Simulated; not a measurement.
# Fe2K2, LDA with spin-orbit coupling: a self-consistent calculation at fixed positions

Program: an electronic-structure code (development build), plane waves with its own PAW datasets. The cell is a known structure type with other elements put in, at an estimated volume. It was generated, and needn't be a real material.

## Input

Lengths are in Å, energies in eV and positions fractional. Keys for the starting density, mixing and convergence are left out.

```yaml
crystal:
  lattice:
    - [2.17507139, 3.76733067, 0.0]
    - [-2.17507139, 3.76733067, 0.0]
    - [0.0, 0.0, 5.4966087]
  atoms:
    - { symbol: Fe, position: [0.0, 0.0, 0.0], spin: 4, spin_axis: [0.0, 0.0, 1.0] }
    - { symbol: Fe, position: [0.0, 0.0, 0.5], spin: 4, spin_axis: [0.0, 0.0, 1.0] }
    - { symbol: K, position: [0.33333, 0.33334, 0.25] }
    - { symbol: K, position: [0.66666, 0.66667, 0.75] }
kpoints:
  mp_grid: { grid: [5, 5, 4], shift: [0.0, 0.0, 0.0] }
magnetization:
  noncollinear: true
  spin_orbit: true
scf:
  occupations: { method: fermi_dirac }
hamiltonian:
  pseudopotentials: { kind: paw_fr }
  xc: lda
basis:
  ecutwfc: 420
```

## Result

- Free energy: -11825.4480 eV per cell, -2956.3620 eV per atom (its zero depends on the PAW datasets)
- Energy extrapolated to zero smearing: -11825.3184 eV per cell
- Valence electrons: 50
- k-points at the start of the run: 15
- Spin: spinor wavefunctions
- Total spin moment of the cell: about (0.0, 0.0, 5.5) μB

Electrons near each atom are the smooth valence density's integral over a sphere (radii in Å: Fe 1.40, K 1.40). The spheres may overlap, only waves up to 11 Å⁻¹ are summed, and the values aren't ionic charges. The spin moments are the program's own, under a smooth weight round each atom that overlaps its neighbours', so an atom can show some of a neighbour's spin and they needn't add up to the total.

| Atom | Electrons | Spin moment (x, y, z), μB |
|---|---|---|
| Fe 1 | 15.26 | 0.00, 0.00, 2.60 |
| Fe 2 | 15.26 | 0.00, 0.00, 2.60 |
| K 3 | 8.05 | 0.00, 0.00, 0.01 |
| K 4 | 8.05 | 0.00, 0.00, 0.01 |

Long-wave Fourier components of the smooth valence density, as its integral over the cell times exp(-iG·r), in electrons:

| h k l | d, Å | Re | Im |
|---|---|---|---|
| 1 1 0 | 3.767 | 19.6 | 0.00 |
| 0 1 0 | 3.767 | 19.6 | 0.00 |
| 1 0 0 | 3.767 | 19.6 | 0.00 |
| 1 1 1 | 3.107 | 8.94 | 0.00 |
| 1 1 -1 | 3.107 | -8.94 | 0.00 |
| 0 1 1 | 3.107 | -8.94 | 0.00 |
| 0 1 -1 | 3.107 | 8.94 | 0.00 |
| 1 0 1 | 3.107 | -8.94 | 0.00 |
| 1 0 -1 | 3.107 | 8.94 | 0.00 |
| 0 0 2 | 2.748 | 12.2 | 0.00 |
| 0 1 2 | 2.220 | 22.0 | 0.00 |
| 0 1 -2 | 2.220 | 22.0 | 0.00 |
| 1 0 2 | 2.220 | 22.0 | 0.00 |
| 1 0 -2 | 2.220 | 22.0 | 0.00 |

This state isn't known to be the ground state.
